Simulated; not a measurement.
# Nb4O5FCs, r2SCAN: a self-consistent calculation at fixed positions

Program: an electronic-structure code (development build), plane waves with its own PAW datasets. The cell is a known structure type with other elements put in, then strained and with its atoms displaced. It was generated, and needn't be a real material.

## Input

Lengths are in Å, energies in eV and positions fractional. Keys for the starting density, mixing and convergence are left out.

```yaml
crystal:
  lattice:
    - [4.192144, 0.003818, 0.017635]
    - [0.003818, 4.259759, -0.029136]
    - [0.035555, -0.058742, 8.528379]
  atoms:
    - { symbol: Nb, position: [0.49516, 0.020347, 0.011083] }
    - { symbol: Nb, position: [0.013725, 0.505908, 0.013946] }
    - { symbol: O, position: [0.008291, 0.983109, 0.991337] }
    - { symbol: Nb, position: [0.476401, 0.51011, 0.218931] }
    - { symbol: Nb, position: [0.496895, 0.51222, 0.762707] }
    - { symbol: F, position: [0.479767, 0.505135, 0.499128] }
    - { symbol: O, position: [0.004903, 0.501862, 0.254147] }
    - { symbol: O, position: [0.487935, 0.996376, 0.270767] }
    - { symbol: O, position: [0.025551, 0.489729, 0.74418] }
    - { symbol: O, position: [0.511182, 0.979037, 0.745474] }
    - { symbol: Cs, position: [0.020384, 0.005365, 0.490441] }
kpoints:
  mp_grid: { grid: [4, 4, 2], shift: [0.5, 0.0, 0.5] }
magnetization:
  spin_polarized: false
scf:
  occupations: { method: gaussian, width: 0.0992 }
  lower_state_search: "off"
hamiltonian:
  pseudopotentials: { kind: paw }
  xc: r2scan
basis:
  ecutwfc: 500
```

## Result

- Free energy: -27603.1262 eV per cell, -2509.3751 eV per atom (its zero depends on the PAW datasets)
- Energy extrapolated to zero smearing: -27603.1213 eV per cell
- Valence electrons: 98
- k-points at the start of the run: 16
- Spin: not polarised

Electrons near each atom are the smooth valence density's integral over a sphere (radii in Å: Nb 1.40, O 0.95, F 0.96, Cs 1.40). The spheres may overlap, only waves up to 11 Å⁻¹ are summed, and the values aren't ionic charges.

| Atom | Electrons |
|---|---|
| Nb 1 | 11.61 |
| Nb 2 | 11.74 |
| O 3 | 5.82 |
| Nb 4 | 11.59 |
| Nb 5 | 11.43 |
| F 6 | 6.74 |
| O 7 | 5.78 |
| O 8 | 5.69 |
| O 9 | 5.72 |
| O 10 | 5.71 |
| Cs 11 | 6.78 |

Long-wave Fourier components of the smooth valence density, as its integral over the cell times exp(-iG·r), in electrons:

| h k l | d, Å | Re | Im |
|---|---|---|---|
| 0 0 1 | 8.528 | 16.7 | -1.81 |
| 0 0 2 | 4.264 | -3.23 | -2.72 |
| 0 1 0 | 4.260 | -14.2 | 1.57 |
| 1 0 0 | 4.192 | -14.1 | -5.34 |
| 0 1 -1 | 3.832 | 3.69 | -0.32 |
| 0 1 1 | 3.790 | 2.96 | 0.02 |
| 1 0 1 | 3.775 | 3.16 | -0.46 |
| 1 0 -1 | 3.750 | 5.62 | 0.18 |
| 0 1 -2 | 3.034 | 14.6 | -5.08 |
| 1 0 2 | 3.002 | 13.7 | 0.91 |
| 0 1 2 | 2.993 | 14.2 | 2.16 |
| 1 1 0 | 2.991 | -4.86 | 1.91 |
| 1 -1 0 | 2.985 | -4.92 | 3.03 |
| 1 0 -2 | 2.977 | 14.3 | -1.21 |

This state isn't known to be the ground state.
